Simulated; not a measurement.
# Lu2P2Li2, r2SCAN: a self-consistent calculation at fixed positions

Program: an electronic-structure code (development build), plane waves with its own PAW datasets. The cell is a known structure type with other elements put in, then strained and with its atoms displaced. It was generated, and needn't be a real material.

## Input

Lengths are in Å, energies in eV and positions fractional. Keys for the starting density, mixing and convergence are left out.

```yaml
crystal:
  lattice:
    - [4.636581, 0.095342, -0.041534]
    - [0.095342, 4.633237, -0.111162]
    - [-0.059864, -0.16022, 6.461462]
  atoms:
    - { symbol: Lu, position: [0.995908, 0.984475, 0.992] }
    - { symbol: Lu, position: [0.48859, 0.513082, 0.992477] }
    - { symbol: P, position: [0.034606, 0.475069, 0.759541] }
    - { symbol: P, position: [0.4992, 0.015764, 0.228282] }
    - { symbol: Li, position: [0.01863, 0.977144, 0.511609] }
    - { symbol: Li, position: [0.487917, 0.489876, 0.491734] }
kpoints:
  mp_grid: { grid: [4, 4, 3], shift: [0.0, 0.5, 0.0] }
magnetization:
  spin_polarized: false
scf:
  occupations: { method: fermi_dirac }
  lower_state_search: "off"
hamiltonian:
  pseudopotentials: { kind: paw }
  xc: r2scan
basis:
  ecutwfc: 500
```

## Result

- Free energy: -31420.7865 eV per cell, -5236.7978 eV per atom (its zero depends on the PAW datasets)
- Energy extrapolated to zero smearing: -31420.7326 eV per cell
- Valence electrons: 66
- k-points at the start of the run: 24
- Spin: not polarised

Electrons near each atom are the smooth valence density's integral over a sphere (radii in Å: Lu 1.40, P 1.39, Li 1.40). The spheres may overlap, only waves up to 11 Å⁻¹ are summed, and the values aren't ionic charges.

| Atom | Electrons |
|---|---|
| Lu 1 | 22.95 |
| Lu 2 | 22.99 |
| P 3 | 4.60 |
| P 4 | 4.56 |
| Li 5 | 2.44 |
| Li 6 | 2.45 |

Long-wave Fourier components of the smooth valence density, as its integral over the cell times exp(-iG·r), in electrons:

| h k l | d, Å | Re | Im |
|---|---|---|---|
| 0 0 1 | 6.455 | 40.9 | 2.29 |
| 1 0 0 | 4.633 | -0.06 | -2.16 |
| 0 1 0 | 4.626 | -0.02 | 3.03 |
| 0 1 -1 | 3.849 | 0.24 | 8.50 |
| 1 0 -1 | 3.794 | -0.81 | -6.28 |
| 1 0 1 | 3.735 | 0.46 | 5.05 |
| 0 1 1 | 3.677 | 0.14 | -1.66 |
| 1 1 0 | 3.342 | 35.4 | 2.76 |
| 0 0 2 | 3.228 | 35.3 | 3.10 |
| 1 -1 0 | 3.209 | 34.9 | 1.58 |
| 1 1 -1 | 3.026 | 30.5 | -0.01 |
| 1 1 1 | 2.913 | 29.7 | 3.30 |
| 1 -1 1 | 2.899 | 28.7 | 3.59 |
| 1 -1 -1 | 2.849 | 30.0 | 0.09 |

This state isn't known to be the ground state.
